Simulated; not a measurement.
# O8In4Mg2, a composed functional: a self-consistent calculation at fixed positions

Program: an electronic-structure code (development build), plane waves with its own PAW datasets. The cell is a known structure type with other elements put in, then strained and with its atoms displaced. It was generated, and needn't be a real material.

## Input

Lengths are in Å, energies in eV and positions fractional. Keys for the starting density, mixing and convergence are left out.

```yaml
crystal:
  lattice:
    - [5.763698, -0.146477, -0.029186]
    - [-0.099199, 4.026935, 0.064944]
    - [-1.478135, 0.156043, 7.158713]
  atoms:
    - { symbol: O, position: [0.657576, 0.179823, 0.105827] }
    - { symbol: O, position: [0.35583, 0.704653, 0.93051] }
    - { symbol: O, position: [0.083634, 0.278242, 0.039589] }
    - { symbol: O, position: [0.810591, 0.759567, 0.902447] }
    - { symbol: In, position: [0.360737, 0.212857, 0.876812] }
    - { symbol: In, position: [0.671197, 0.669608, 0.137164] }
    - { symbol: Mg, position: [0.74834, 0.181583, 0.441234] }
    - { symbol: Mg, position: [0.321323, 0.72257, 0.577314] }
    - { symbol: O, position: [0.597869, 0.360219, 0.678195] }
    - { symbol: O, position: [0.482684, 0.766174, 0.285936] }
    - { symbol: O, position: [0.086811, 0.234762, 0.704918] }
    - { symbol: O, position: [0.014694, 0.699574, 0.338452] }
    - { symbol: In, position: [0.822373, 0.237285, 0.882791] }
    - { symbol: In, position: [0.17831, 0.736956, 0.121645] }
kpoints:
  mp_grid: { grid: [3, 5, 3], shift: [0.5, 0.5, 0.0] }
magnetization:
  spin_polarized: false
scf:
  occupations: { method: fermi_dirac, width: 0.0864 }
  lower_state_search: "off"
hamiltonian:
  pseudopotentials: { kind: paw }
  xc: { exchange: slater, correlation: vwn5 }
basis:
  ecutwfc: 420
```

## Result

- Free energy: -30069.6522 eV per cell, -2147.8323 eV per atom (its zero depends on the PAW datasets)
- Energy extrapolated to zero smearing: -30069.6520 eV per cell
- Valence electrons: 120
- k-points at the start of the run: 23
- Spin: not polarised

Electrons near each atom are the smooth valence density's integral over a sphere (radii in Å: O 0.95, In 1.40, Mg 1.40). The spheres may overlap, only waves up to 11 Å⁻¹ are summed, and the values aren't ionic charges.

| Atom | Electrons |
|---|---|
| O 1 | 5.86 |
| O 2 | 5.90 |
| O 3 | 6.01 |
| O 4 | 5.82 |
| In 5 | 12.54 |
| In 6 | 12.86 |
| Mg 7 | 8.71 |
| Mg 8 | 8.78 |
| O 9 | 5.74 |
| O 10 | 5.90 |
| O 11 | 5.75 |
| O 12 | 5.64 |
| In 13 | 13.48 |
| In 14 | 12.55 |

Long-wave Fourier components of the smooth valence density, as its integral over the cell times exp(-iG·r), in electrons:

| h k l | d, Å | Re | Im |
|---|---|---|---|
| 0 0 1 | 7.148 | 27.6 | 1.07 |
| 1 0 0 | 5.635 | -5.59 | 3.90 |
| 1 0 -1 | 4.948 | -4.41 | 1.38 |
| 1 0 1 | 4.039 | 7.51 | -0.53 |
| 0 1 0 | 4.021 | -4.27 | 1.00 |
| 0 0 2 | 3.574 | 6.31 | 0.25 |
| 0 1 1 | 3.555 | 24.1 | -1.24 |
| 0 1 -1 | 3.457 | -26.1 | -2.37 |
| 1 0 -2 | 3.346 | 10.8 | -4.39 |
| 1 -1 0 | 3.341 | -15.2 | 7.48 |
| 1 -1 -1 | 3.216 | 8.63 | -8.86 |
| 1 1 0 | 3.210 | 17.3 | -3.38 |
| 1 1 -1 | 3.034 | -13.5 | -4.12 |
| 1 -1 1 | 2.867 | 8.67 | 4.72 |

This state isn't known to be the ground state.
